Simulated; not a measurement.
# Co2O2, PBEsol +U: a self-consistent calculation at fixed positions

Program: an electronic-structure code (development build), plane waves with its own PAW datasets. The cell is a known structure type with other elements put in, at an estimated volume. It was generated, and needn't be a real material.

## Input

Lengths are in Å, energies in eV and positions fractional. Keys for the starting density, mixing and convergence are left out.

```yaml
crystal:
  lattice:
    - [4.22197218, 2.11098609, 2.11098609]
    - [2.11098609, 4.22197218, 2.11098609]
    - [2.11098609, 2.11098609, 4.22197218]
  atoms:
    - { symbol: Co, position: [0.0, 0.0, 0.0], spin: 3.0 }
    - { symbol: Co, position: [0.5, 0.5, 0.5], spin: -3.0 }
    - { symbol: O, position: [0.25, 0.25, 0.25] }
    - { symbol: O, position: [0.75, 0.75, 0.75] }
kpoints:
  mp_grid: { grid: [7, 7, 7], shift: [0.5, 0.5, 0.5] }
magnetization:
  spin_polarized: true
scf:
  occupations: { method: fermi_dirac, width: 0.022 }
hamiltonian:
  pseudopotentials: { kind: paw }
  xc: pbesol
  hubbard:
    projectors: all-electron-ortho-atomic
    sites: [{ species: Co, l: d, u_eff: 3.3 }]
basis:
  ecutwfc: 420
```

## Result

- Free energy: -11303.0505 eV per cell, -2825.7626 eV per atom (its zero depends on the PAW datasets)
- Energy extrapolated to zero smearing: -11303.0505 eV per cell
- Valence electrons: 46
- k-points at the start of the run: 44
- Spin: collinear
- Total spin moment of the cell: about 0.0 μB

Electrons near each atom are the smooth valence density's integral over a sphere (radii in Å: Co 1.39, O 0.95). The spheres may overlap, only waves up to 11 Å⁻¹ are summed, and the values aren't ionic charges. The spin moments are the program's own, from other spheres that don't overlap.

| Atom | Electrons | Spin moment, μB |
|---|---|---|
| Co 1 | 16.54 | 2.50 |
| Co 2 | 16.54 | -2.50 |
| O 3 | 5.70 | 0.00 |
| O 4 | 5.70 | 0.00 |

Long-wave Fourier components of the smooth valence density, as its integral over the cell times exp(-iG·r), in electrons:

| h k l | d, Å | Re | Im |
|---|---|---|---|
| 0 1 1 | 2.438 | 14.6 | 0.00 |
| 1 0 1 | 2.438 | 14.6 | 0.00 |
| 1 1 0 | 2.438 | 14.6 | 0.00 |
| 2 2 2 | 2.438 | 14.7 | 0.00 |
| 1 1 2 | 2.111 | 26.5 | 0.00 |
| 1 2 1 | 2.111 | 26.5 | 0.00 |
| 2 1 1 | 2.111 | 26.5 | 0.00 |
| 2 3 3 | 1.493 | 17.9 | 0.00 |
| 3 2 3 | 1.493 | 17.9 | 0.00 |
| 0 1 -1 | 1.493 | 17.5 | 0.00 |
| 1 0 -1 | 1.493 | 17.5 | 0.00 |
| 1 -1 0 | 1.493 | 17.5 | 0.00 |
| 3 3 2 | 1.493 | 17.9 | 0.00 |
| 0 0 2 | 1.273 | 8.76 | 0.00 |

This state isn't known to be the ground state.
